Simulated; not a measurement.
# NaCrSe2, PBEsol: a self-consistent calculation at fixed positions

Program: an electronic-structure code (development build), plane waves with its own PAW datasets. The cell is strained, with displaced atoms. It was generated, and needn't be a real material.

## Input

Lengths are in Å, energies in eV and positions fractional. Keys for the starting density, mixing and convergence are left out.

```yaml
crystal:
  lattice:
    - [1.967345, 3.271105, -0.011392]
    - [-1.948095, 3.259991, -0.058334]
    - [0.079092, -2.250362, 6.883966]
  atoms:
    - { symbol: Na, position: [0.458458, 0.49395, 0.478259] }
    - { symbol: Cr, position: [0.942371, 0.998005, 0.950952] }
    - { symbol: Se, position: [0.216465, 0.31378, 0.802883] }
    - { symbol: Se, position: [0.837789, 0.671449, 0.189145] }
kpoints:
  mp_grid: { grid: [5, 6, 3], shift: [0.5, 0.5, 0.5] }
magnetization:
  spin_polarized: false
scf:
  occupations: { method: fermi_dirac, width: 0.0109 }
  lower_state_search: "off"
hamiltonian:
  pseudopotentials: { kind: paw }
  xc: pbesol
basis:
  ecutwfc: 420
```

## Result

- Free energy: -15674.5683 eV per cell, -3918.6421 eV per atom (its zero depends on the PAW datasets)
- Energy extrapolated to zero smearing: -15674.5660 eV per cell
- Valence electrons: 55
- k-points at the start of the run: 45
- Spin: not polarised

Electrons near each atom are the smooth valence density's integral over a sphere (radii in Å: Na 1.40, Cr 1.40, Se 1.40). The spheres may overlap, only waves up to 11 Å⁻¹ are summed, and the values aren't ionic charges.

| Atom | Electrons |
|---|---|
| Na 1 | 8.29 |
| Cr 2 | 13.34 |
| Se 3 | 15.18 |
| Se 4 | 14.99 |

Long-wave Fourier components of the smooth valence density, as the integral over the cell of the density times exp(-iG·r), in electrons:

| h k l | d, Å | Re | Im |
|---|---|---|---|
| 0 0 1 | 6.858 | 14.3 | 2.96 |
| 0 0 2 | 3.429 | -2.91 | 6.83 |
| 1 0 0 | 3.328 | 11.2 | 0.29 |
| 0 1 0 | 3.288 | -6.94 | -0.59 |
| 1 1 -1 | 3.235 | -3.45 | 0.51 |
| 0 1 -1 | 3.214 | -6.53 | -4.05 |
| 1 0 -1 | 3.190 | 0.01 | 4.62 |
| 1 1 0 | 3.093 | -6.69 | 8.29 |
| 1 0 1 | 2.830 | 33.7 | 5.10 |
| 1 1 -2 | 2.784 | 31.2 | -4.79 |
| 0 1 1 | 2.766 | 28.9 | 4.90 |
| 0 1 -2 | 2.639 | -4.31 | -3.36 |
| 1 0 -2 | 2.593 | -15.1 | 1.79 |
| 1 1 1 | 2.531 | -7.04 | 3.41 |

This state isn't known to be the ground state. Spin polarisation was switched off, and a magnetic state may lie much lower.
